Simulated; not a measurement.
# Se2CrCu, CAM-B3LYP: a self-consistent calculation at fixed positions

Program: an electronic-structure code (development build), plane waves with its own PAW datasets. The cell is strained, with displaced atoms. It was generated, and needn't be a real material.

## Input

Lengths are in Å, energies in eV and positions fractional. Keys for the starting density, mixing and convergence are left out.

```yaml
crystal:
  lattice:
    - [3.709215, -0.076168, -0.016166]
    - [-1.920571, 3.045126, 0.007915]
    - [-1.905088, 1.04009, 6.584194]
  atoms:
    - { symbol: Se, position: [0.974795, 0.024889, 0.976834] }
    - { symbol: Se, position: [0.081341, 0.971786, 0.409377] }
    - { symbol: Cr, position: [0.667666, 0.239512, 0.198254], spin: 3.0 }
    - { symbol: Cu, position: [0.2159, 0.754351, 0.755134], spin: 1.0 }
kpoints:
  mp_grid: { grid: [6, 6, 3], shift: [0, 0, 0] }
magnetization:
  spin_polarized: true
scf:
  occupations: { method: gaussian, width: 0.1613 }
hamiltonian:
  pseudopotentials: { kind: paw }
  xc: cam_b3lyp
basis:
  ecutwfc: 420
```

## Result

- Free energy: -20981.9366 eV per cell, -5245.4841 eV per atom (its zero depends on the PAW datasets)
- Energy extrapolated to zero smearing: -20981.9362 eV per cell
- Valence electrons: 65
- k-points at the start of the run: 56
- Spin: collinear
- Total spin moment of the cell: about 3.0 μB

Electrons near each atom are the smooth valence density's integral over a sphere (radii in Å: Se 1.40, Cr 1.40, Cu 1.40). The spheres may overlap, only waves up to 11 Å⁻¹ are summed, and the values aren't ionic charges. The spin moments are the program's own, from other spheres that don't overlap.

| Atom | Electrons | Spin moment, μB |
|---|---|---|
| Se 1 | 15.38 | -0.09 |
| Se 2 | 15.28 | -0.21 |
| Cr 3 | 13.43 | 2.96 |
| Cu 4 | 18.52 | -0.03 |

Long-wave Fourier components of the smooth valence density, as its integral over the cell times exp(-iG·r), in electrons:

| h k l | d, Å | Re | Im |
|---|---|---|---|
| 0 0 1 | 6.576 | 6.74 | 0.11 |
| 0 0 2 | 3.288 | -7.15 | 8.79 |
| 1 -1 -1 | 3.178 | 4.88 | 17.5 |
| 1 0 0 | 3.056 | 19.0 | -9.82 |
| 1 -1 0 | 3.051 | -3.78 | -11.2 |
| 0 1 0 | 2.971 | 22.5 | 5.48 |
| 1 0 -1 | 2.961 | -17.5 | 4.33 |
| 0 1 1 | 2.874 | -19.9 | -9.96 |
| 1 -1 -2 | 2.703 | 29.4 | -7.11 |
| 1 0 1 | 2.614 | 18.7 | 11.2 |
| 0 1 -1 | 2.567 | 22.0 | -1.23 |
| 1 -1 1 | 2.484 | -3.79 | -1.86 |
| 1 0 -2 | 2.445 | 3.89 | -5.89 |
| 0 1 2 | 2.390 | 5.05 | 3.18 |

This state isn't known to be the ground state.
